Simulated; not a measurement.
# Rb4Mn2Na2O8, PBE +U: a self-consistent calculation at fixed positions

Program: an electronic-structure code (development build), plane waves with its own PAW datasets. The cell is a slab in vacuum. It was generated, and needn't be a real material.

## Input

Lengths are in Å, energies in eV and positions fractional. Keys for the starting density, mixing and convergence are left out.

```yaml
crystal:
  lattice:
    - [10.16857, 0.0, 0.0]
    - [-0.098284, -5.99185, 0.0]
    - [0.0, 0.0, 15.991987]
  atoms:
    - { symbol: Rb, position: [0.498958, 0.286511, 0.004013] }
    - { symbol: Rb, position: [0.320849, 0.693841, 0.150614] }
    - { symbol: Rb, position: [0.706899, 0.832534, 0.103495] }
    - { symbol: Rb, position: [0.110192, 0.144646, 0.055615] }
    - { symbol: Mn, position: [0.970295, 0.749395, 0.227314] }
    - { symbol: Mn, position: [0.474448, 0.200766, 0.225222] }
    - { symbol: Na, position: [0.83525, 0.366416, 0.165981] }
    - { symbol: Na, position: [0.613465, 0.640972, 0.298684] }
    - { symbol: O, position: [0.12245, 0.768618, 0.29462] }
    - { symbol: O, position: [0.351139, 0.186423, 0.161095] }
    - { symbol: O, position: [0.928244, 0.028194, 0.210796] }
    - { symbol: O, position: [0.53693, 0.937064, 0.245737] }
    - { symbol: O, position: [0.84915, 0.628674, 0.280946] }
    - { symbol: O, position: [0.791729, 0.383734, 0.012979] }
    - { symbol: O, position: [0.60893, 0.359785, 0.178111] }
    - { symbol: O, position: [0.006754, 0.62626, 0.137051] }
kpoints:
  mp_grid: { grid: [2, 3, 1], shift: [0.0, 0.5, 0.0] }
magnetization:
  spin_polarized: false
scf:
  occupations: { method: fermi_dirac, width: 0.0729 }
  lower_state_search: "off"
hamiltonian:
  pseudopotentials: { kind: paw }
  xc: pbe
  hubbard: { projectors: atomic, sites: [{ species: Mn, l: d, u_eff: 1.32 }] }
basis:
  ecutwfc: 420
```

## Result

- Free energy: -28374.0950 eV per cell, -1773.3809 eV per atom (its zero depends on the PAW datasets)
- Energy extrapolated to zero smearing: -28373.9172 eV per cell
- Valence electrons: 132
- k-points at the start of the run: 4
- Spin: not polarised

Electrons near each atom are the smooth valence density's integral over a sphere (radii in Å: Rb 1.40, Mn 1.40, Na 1.40, O 0.95). The spheres may overlap, only waves up to 11 Å⁻¹ are summed, and the values aren't ionic charges.

| Atom | Electrons |
|---|---|
| Rb 1 | 7.44 |
| Rb 2 | 7.45 |
| Rb 3 | 7.45 |
| Rb 4 | 7.42 |
| Mn 5 | 16.78 |
| Mn 6 | 16.18 |
| Na 7 | 8.40 |
| Na 8 | 8.32 |
| O 9 | 5.40 |
| O 10 | 5.70 |
| O 11 | 5.55 |
| O 12 | 5.61 |
| O 13 | 5.63 |
| O 14 | 5.34 |
| O 15 | 5.55 |
| O 16 | 5.64 |

Eigenvalues of the Hubbard occupation matrices (for one spin):

- Mn 5 3d: 0.57 0.58 0.60 0.67 0.70
- Mn 6 3d: 0.47 0.49 0.58 0.64 0.91

Long-wave Fourier components of the smooth valence density, as its integral over the cell times exp(-iG·r), in electrons:

| h k l | d, Å | Re | Im |
|---|---|---|---|
| 0 0 1 | 15.992 | 49.1 | -99.6 |
| 1 0 0 | 10.167 | -2.77 | 18.1 |
| 1 0 1 | 8.580 | 11.9 | 5.42 |
| 1 0 -1 | 8.580 | -14.2 | 4.99 |
| 0 0 2 | 7.996 | -47.2 | -45.3 |
| 1 0 2 | 6.285 | 1.69 | -9.48 |
| 1 0 -2 | 6.285 | -1.69 | -3.67 |
| 0 1 0 | 5.992 | -4.91 | 2.36 |
| 0 1 1 | 5.611 | 10.7 | -15.6 |
| 0 1 -1 | 5.611 | -15.3 | -17.8 |
| 0 0 3 | 5.331 | -18.9 | 27.8 |
| 1 -1 0 | 5.199 | -0.14 | -41.9 |
| 1 1 0 | 5.125 | -7.08 | 14.3 |
| 2 0 0 | 5.084 | 26.1 | 7.17 |

This state isn't known to be the ground state.
